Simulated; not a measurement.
# V2Mg2O6, a composed functional: a self-consistent calculation at fixed positions

Program: an electronic-structure code (development build), plane waves with its own PAW datasets. The cell matches entry 1527260 of the Crystallography Open Database, at 0.999 times its volume per atom.

## Input

Lengths are in Å, energies in eV and positions fractional. Keys for the starting density, mixing and convergence are left out.

```yaml
crystal:
  lattice:
    - [5.289967, 0.0, 0.0]
    - [2.644983, -5.008022, 0.0]
    - [0.0, 0.0, -5.237977]
  atoms:
    - { symbol: V, position: [0.3263, 0.3474, 0.0] }
    - { symbol: V, position: [0.6737, 0.6526, 0.0] }
    - { symbol: Mg, position: [0.1887, 0.6226, 0.5] }
    - { symbol: Mg, position: [0.8113, 0.3774, 0.5] }
    - { symbol: O, position: [0.5, 0.5, 0.752] }
    - { symbol: O, position: [0.0, 0.5, 0.248] }
    - { symbol: O, position: [0.5, 0.5, 0.248] }
    - { symbol: O, position: [0.0, 0.5, 0.752] }
    - { symbol: O, position: [0.0, 0.0, 0.5] }
    - { symbol: O, position: [0.5, 0.0, 0.0] }
kpoints:
  mp_grid: { grid: [4, 4, 4], shift: [0.0, 0.0, 0.0] }
magnetization:
  spin_polarized: false
scf:
  occupations: { method: fermi_dirac }
  lower_state_search: "off"
hamiltonian:
  pseudopotentials: { kind: paw }
  xc: { exchange: { slater: 0.29, b88: 0.71 }, correlation: lyp }
basis:
  ecutwfc: 420
```

## Result

- Free energy: -13009.8694 eV per cell, -1300.9869 eV per atom (its zero depends on the PAW datasets)
- Energy extrapolated to zero smearing: -13009.7097 eV per cell
- Valence electrons: 82
- k-points at the start of the run: 21
- Spin: not polarised

Electrons near each atom are the smooth valence density's integral over a sphere (radii in Å: V 1.40, Mg 1.40, O 0.95). The spheres may overlap, only waves up to 11 Å⁻¹ are summed, and the values aren't ionic charges.

| Atom | Electrons |
|---|---|
| V 1 | 13.06 |
| V 2 | 13.06 |
| Mg 3 | 10.28 |
| Mg 4 | 10.28 |
| O 5 | 5.73 |
| O 6 | 5.73 |
| O 7 | 5.73 |
| O 8 | 5.73 |
| O 9 | 5.59 |
| O 10 | 5.76 |

Long-wave Fourier components of the smooth valence density, as the integral over the cell of the density times exp(-iG·r), in electrons:

| h k l | d, Å | Re | Im |
|---|---|---|---|
| 0 0 1 | 5.238 | 4.33 | 0.00 |
| 0 1 0 | 5.008 | -35.0 | 0.00 |
| 1 0 0 | 4.678 | -2.94 | 0.00 |
| 1 1 0 | 4.678 | -2.94 | 0.00 |
| 0 1 1 | 3.620 | -0.05 | 0.00 |
| 0 1 -1 | 3.620 | -0.05 | 0.00 |
| 1 0 1 | 3.489 | -23.9 | 0.00 |
| 1 0 -1 | 3.489 | -23.9 | 0.00 |
| 1 1 1 | 3.489 | -23.9 | 0.00 |
| 1 1 -1 | 3.489 | -23.9 | 0.00 |
| 1 2 0 | 2.823 | 2.98 | 0.00 |
| 1 -1 0 | 2.823 | 2.98 | 0.00 |
| 2 1 0 | 2.645 | 19.9 | 0.00 |
| 0 0 2 | 2.619 | 19.8 | 0.00 |

This state isn't known to be the ground state.
